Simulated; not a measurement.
# PbTiO3, a composed functional: a self-consistent calculation at fixed positions

Program: an electronic-structure code (development build), plane waves with its own PAW datasets. The cell is strained, with displaced atoms. It was generated, and needn't be a real material.

## Input

Lengths are in Å, energies in eV and positions fractional. Keys for the starting density, mixing and convergence are left out.

```yaml
crystal:
  lattice:
    - [3.906362, -0.041664, -0.013303]
    - [-0.043862, 4.199632, 0.013933]
    - [-0.012887, 0.012821, 3.779492]
  atoms:
    - { symbol: Pb, position: [0.988697, 0.955255, 0.98176] }
    - { symbol: Ti, position: [0.464655, 0.506599, 0.453023], spin: 1.0 }
    - { symbol: O, position: [0.519433, 0.505404, 0.977044] }
    - { symbol: O, position: [0.504036, 0.967954, 0.511494] }
    - { symbol: O, position: [0.961366, 0.469077, 0.5395] }
kpoints:
  mp_grid: { grid: [3, 3, 3], shift: [0, 0, 0] }
magnetization:
  spin_polarized: true
scf:
  occupations: { method: fermi_dirac, width: 0.0114 }
hamiltonian:
  pseudopotentials: { kind: paw }
  xc: { exchange: pbesol, correlation: pbesol, exx: { coeff: 0.326 } }
basis:
  ecutwfc: 420
```

## Result

The hybrid ran on the mesh above. Its free energy and density were then corrected to a 5×4×5 mesh, by adding the change that a PBEsol run showed between the two meshes.

- Free energy: -15986.8034 eV per cell, -3197.3607 eV per atom (its zero depends on the PAW datasets)
- Valence electrons: 44
- k-points at the start of the run: 14
- Spin: collinear, with every site's spin moment under 0.01 μB

Electrons near each atom are the smooth valence density's integral over a sphere (radii in Å: Pb 1.40, Ti 1.40, O 0.95). The spheres may overlap, only waves up to 11 Å⁻¹ are summed, and the values aren't ionic charges.

| Atom | Electrons |
|---|---|
| Pb 1 | 11.76 |
| Ti 2 | 11.84 |
| O 3 | 5.79 |
| O 4 | 5.68 |
| O 5 | 5.73 |

Long-wave Fourier components of the smooth valence density, as the integral over the cell of the density times exp(-iG·r), in electrons:

| h k l | d, Å | Re | Im |
|---|---|---|---|
| 0 1 0 | 4.199 | -4.69 | 3.29 |
| 1 0 0 | 3.906 | -4.21 | 0.80 |
| 0 0 1 | 3.779 | -3.87 | 0.94 |
| 1 -1 0 | 2.890 | 9.28 | 0.72 |
| 1 1 0 | 2.830 | 9.28 | 0.28 |
| 0 1 1 | 2.818 | 8.66 | 3.07 |
| 0 1 -1 | 2.800 | 8.62 | 0.35 |
| 1 0 -1 | 2.725 | 9.59 | -1.48 |
| 1 0 1 | 2.707 | 7.96 | 3.94 |
| 1 -1 -1 | 2.307 | 10.2 | -1.88 |
| 1 -1 1 | 2.285 | 11.2 | -5.06 |
| 1 1 -1 | 2.266 | 9.34 | 3.98 |
| 1 1 1 | 2.265 | 10.5 | 0.85 |
| 0 2 0 | 2.099 | 18.2 | 4.37 |

This state isn't known to be the ground state. A hybrid can settle in a wrong state on a partly filled d or f shell, so these values are doubtful.
